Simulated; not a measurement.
# O8Fe2Cr4, RPBE: a self-consistent calculation at fixed positions

Program: an electronic-structure code (development build), plane waves with its own PAW datasets. The cell is a known structure type with other elements put in, at an estimated volume. It was generated, and needn't be a real material.

## Input

Lengths are in Å, energies in eV and positions fractional. Keys for the starting density, mixing and convergence are left out.

```yaml
crystal:
  lattice:
    - [-3.04401593, 3.04401593, 3.9209336]
    - [3.04401593, -3.04401593, 3.9209336]
    - [3.04401593, 3.04401593, -3.9209336]
  atoms:
    - { symbol: O, position: [0.148, 0.4, 0.308] }
    - { symbol: O, position: [0.6, 0.908, 0.748] }
    - { symbol: O, position: [0.092, 0.84, 0.692] }
    - { symbol: O, position: [0.16, 0.852, 0.252] }
    - { symbol: O, position: [0.602, 0.41, 0.752] }
    - { symbol: O, position: [0.15, 0.398, 0.808] }
    - { symbol: O, position: [0.658, 0.85, 0.248] }
    - { symbol: O, position: [0.59, 0.342, 0.192] }
    - { symbol: Fe, position: [0.0, 0.0, 0.0] }
    - { symbol: Fe, position: [0.75, 0.25, 0.5] }
    - { symbol: Cr, position: [0.375, 0.65, 0.775] }
    - { symbol: Cr, position: [0.35, 0.125, 0.725] }
    - { symbol: Cr, position: [0.875, 0.6, 0.225] }
    - { symbol: Cr, position: [0.4, 0.625, 0.275] }
kpoints:
  mp_grid: { grid: [4, 4, 4], shift: [0.0, 0.0, 0.0] }
magnetization:
  spin_polarized: false
scf:
  occupations: { method: fermi_dirac }
  lower_state_search: "off"
hamiltonian:
  pseudopotentials: { kind: paw }
  xc: rpbe
basis:
  ecutwfc: 420
```

## Result

- Free energy: -27049.4453 eV per cell, -1932.1032 eV per atom (its zero depends on the PAW datasets)
- Energy extrapolated to zero smearing: -27049.0619 eV per cell
- Valence electrons: 136
- k-points at the start of the run: 13
- Spin: not polarised

Electrons near each atom are the smooth valence density's integral over a sphere (radii in Å: O 0.95, Fe 1.40, Cr 1.40). The spheres may overlap, only waves up to 11 Å⁻¹ are summed, and the values aren't ionic charges.

| Atom | Electrons |
|---|---|
| O 1 | 5.70 |
| O 2 | 5.70 |
| O 3 | 5.70 |
| O 4 | 5.70 |
| O 5 | 5.70 |
| O 6 | 5.70 |
| O 7 | 5.70 |
| O 8 | 5.70 |
| Fe 9 | 15.95 |
| Fe 10 | 15.95 |
| Cr 11 | 13.91 |
| Cr 12 | 13.91 |
| Cr 13 | 13.91 |
| Cr 14 | 13.91 |

Long-wave Fourier components of the smooth valence density, as its integral over the cell times exp(-iG·r), in electrons:

| h k l | d, Å | Re | Im |
|---|---|---|---|
| 0 1 0 | 4.809 | -4.88 | 4.88 |
| 0 1 -1 | 4.809 | -4.88 | -4.88 |
| 1 0 0 | 4.809 | -4.88 | -4.88 |
| 1 0 -1 | 4.809 | -4.88 | 4.88 |
| 1 -1 -1 | 3.044 | 22.2 | 0.00 |
| 1 -1 1 | 3.044 | 22.2 | 0.00 |
| 0 2 -1 | 2.899 | 21.9 | -0.34 |
| 1 1 0 | 2.899 | 21.9 | 0.34 |
| 1 1 -2 | 2.899 | 21.9 | 0.34 |
| 2 0 -1 | 2.899 | 21.9 | -0.34 |
| 0 1 1 | 2.572 | 17.0 | 22.6 |
| 1 -2 0 | 2.572 | 22.6 | -17.0 |
| 2 -1 -1 | 2.572 | 22.6 | 17.0 |
| 1 0 1 | 2.572 | 22.6 | -17.0 |

This state isn't known to be the ground state.
